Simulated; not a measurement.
# Pt2O2S2La2, a composed functional: a self-consistent calculation at fixed positions

Program: an electronic-structure code (development build), plane waves with its own PAW datasets. The cell is a known structure type with other elements put in, at an estimated volume, with no exact symmetry. It was generated, and needn't be a real material.

## Input

Lengths are in Å, energies in eV and positions fractional. Keys for the starting density, mixing and convergence are left out.

```yaml
crystal:
  lattice:
    - [3.86660958, -0.00038701, 0.0051766]
    - [-0.00038701, 3.91806081, -0.02560684]
    - [0.01155282, -0.05715043, 8.35237983]
  atoms:
    - { symbol: Pt, position: [0.748032, 0.245261, 0.501658] }
    - { symbol: Pt, position: [0.230333, 0.761237, 0.501146] }
    - { symbol: O, position: [0.754336, 0.244084, 0.003562] }
    - { symbol: O, position: [0.250122, 0.753548, 0.001613] }
    - { symbol: S, position: [0.249885, 0.2455, 0.692928] }
    - { symbol: S, position: [0.743466, 0.741648, 0.308068] }
    - { symbol: La, position: [0.257146, 0.251896, 0.130405] }
    - { symbol: La, position: [0.755314, 0.747327, 0.864776] }
kpoints:
  mp_grid: { grid: [5, 5, 2], shift: [0.0, 0.0, 0.0] }
magnetization:
  spin_polarized: false
scf:
  occupations: { method: fermi_dirac, width: 0.1218 }
  lower_state_search: "off"
hamiltonian:
  pseudopotentials: { kind: paw }
  xc: { exchange: { rpw86: 0.44, slater: 0.56 }, correlation: pbe }
basis:
  ecutwfc: 420
```

## Result

- Free energy: -39872.0919 eV per cell, -4984.0115 eV per atom (its zero depends on the PAW datasets)
- Energy extrapolated to zero smearing: -39871.9477 eV per cell
- Valence electrons: 82
- k-points at the start of the run: 26
- Spin: not polarised

Electrons near each atom are the smooth valence density's integral over a sphere (radii in Å: Pt 1.40, O 0.95, S 1.32, La 1.40). The spheres may overlap, only waves up to 11 Å⁻¹ are summed, and the values aren't ionic charges.

| Atom | Electrons |
|---|---|
| Pt 1 | 17.08 |
| Pt 2 | 17.08 |
| O 3 | 5.81 |
| O 4 | 5.81 |
| S 5 | 5.47 |
| S 6 | 5.44 |
| La 7 | 8.59 |
| La 8 | 8.52 |

Long-wave Fourier components of the smooth valence density, as its integral over the cell times exp(-iG·r), in electrons:

| h k l | d, Å | Re | Im |
|---|---|---|---|
| 0 0 1 | 8.352 | -13.0 | 0.30 |
| 0 0 2 | 4.176 | 30.6 | -0.84 |
| 0 1 0 | 3.918 | 1.37 | -0.04 |
| 1 0 0 | 3.867 | 1.39 | 0.09 |
| 0 1 -1 | 3.565 | 0.62 | -0.35 |
| 0 1 1 | 3.529 | -2.65 | 0.12 |
| 1 0 1 | 3.513 | -2.80 | 0.20 |
| 1 0 -1 | 3.505 | 0.31 | -0.68 |
| 0 1 -2 | 2.877 | 12.1 | -0.07 |
| 1 0 2 | 2.841 | -8.80 | 0.07 |
| 0 1 2 | 2.838 | -9.11 | -0.36 |
| 1 0 -2 | 2.833 | 11.4 | -0.32 |
| 0 0 3 | 2.784 | -13.3 | -0.18 |
| 1 -1 0 | 2.752 | -16.9 | -1.95 |

This state isn't known to be the ground state.
